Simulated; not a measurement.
# Cl6Os2, PBE: a self-consistent calculation at fixed positions

Program: an electronic-structure code (development build), plane waves with its own PAW datasets. The cell is a known structure type with other elements put in, at an estimated volume. It was generated, and needn't be a real material.

## Input

Lengths are in Å, energies in eV and positions fractional. Keys for the starting density, mixing and convergence are left out.

```yaml
crystal:
  lattice:
    - [2.842966, -2.033866, -5.141792]
    - [0.0, 3.495568, -5.141792]
    - [3.955764, 2.033866, 5.141792]
  atoms:
    - { symbol: Cl, position: [0.917, 0.583, 0.75] }
    - { symbol: Cl, position: [0.25, 0.917, 0.75] }
    - { symbol: Cl, position: [0.583, 0.25, 0.75] }
    - { symbol: Cl, position: [0.083, 0.417, 0.25] }
    - { symbol: Cl, position: [0.75, 0.083, 0.25] }
    - { symbol: Cl, position: [0.417, 0.75, 0.25] }
    - { symbol: Os, position: [0.0, 0.0, 0.0] }
    - { symbol: Os, position: [0.5, 0.5, 0.5] }
kpoints:
  mp_grid: { grid: [4, 4, 3], shift: [0.5, 0.5, 0.0] }
magnetization:
  spin_polarized: false
scf:
  occupations: { method: methfessel_paxton, width: 0.0815 }
  lower_state_search: "off"
hamiltonian:
  pseudopotentials: { kind: paw }
  xc: pbe
basis:
  ecutwfc: 420
```

## Result

- Free energy: -29246.5559 eV per cell, -3655.8195 eV per atom (its zero depends on the PAW datasets)
- Energy extrapolated to zero smearing: -29246.5556 eV per cell
- Valence electrons: 74
- k-points at the start of the run: 16
- Spin: not polarised

Electrons near each atom are the smooth valence density's integral over a sphere (radii in Å: Cl 1.28, Os 1.40). The spheres may overlap, only waves up to 11 Å⁻¹ are summed, and the values aren't ionic charges.

| Atom | Electrons |
|---|---|
| Cl 1 | 6.15 |
| Cl 2 | 6.15 |
| Cl 3 | 6.15 |
| Cl 4 | 6.15 |
| Cl 5 | 6.15 |
| Cl 6 | 6.15 |
| Os 7 | 14.38 |
| Os 8 | 14.38 |

Long-wave Fourier components of the smooth valence density, as its integral over the cell times exp(-iG·r), in electrons:

| h k l | d, Å | Re | Im |
|---|---|---|---|
| 0 1 -1 | 4.573 | 24.2 | 0.00 |
| 1 0 -1 | 4.573 | 24.2 | 0.00 |
| 1 1 0 | 4.573 | 24.2 | 0.00 |
| 0 1 1 | 3.374 | 19.9 | 0.00 |
| 1 1 -2 | 3.374 | 19.9 | 0.00 |
| 1 0 1 | 3.374 | 19.9 | 0.00 |
| 1 2 -1 | 3.109 | 7.73 | 0.00 |
| 1 -1 0 | 3.109 | 7.73 | 0.00 |
| 2 1 -1 | 3.109 | 7.73 | 0.00 |
| 0 0 2 | 2.887 | -2.13 | 0.00 |
| 1 2 0 | 2.737 | 15.5 | 0.00 |
| 1 2 -2 | 2.737 | -15.5 | 0.00 |
| 1 -1 1 | 2.737 | 15.5 | 0.00 |
| 1 -1 -1 | 2.737 | -15.5 | 0.00 |

This state isn't known to be the ground state.
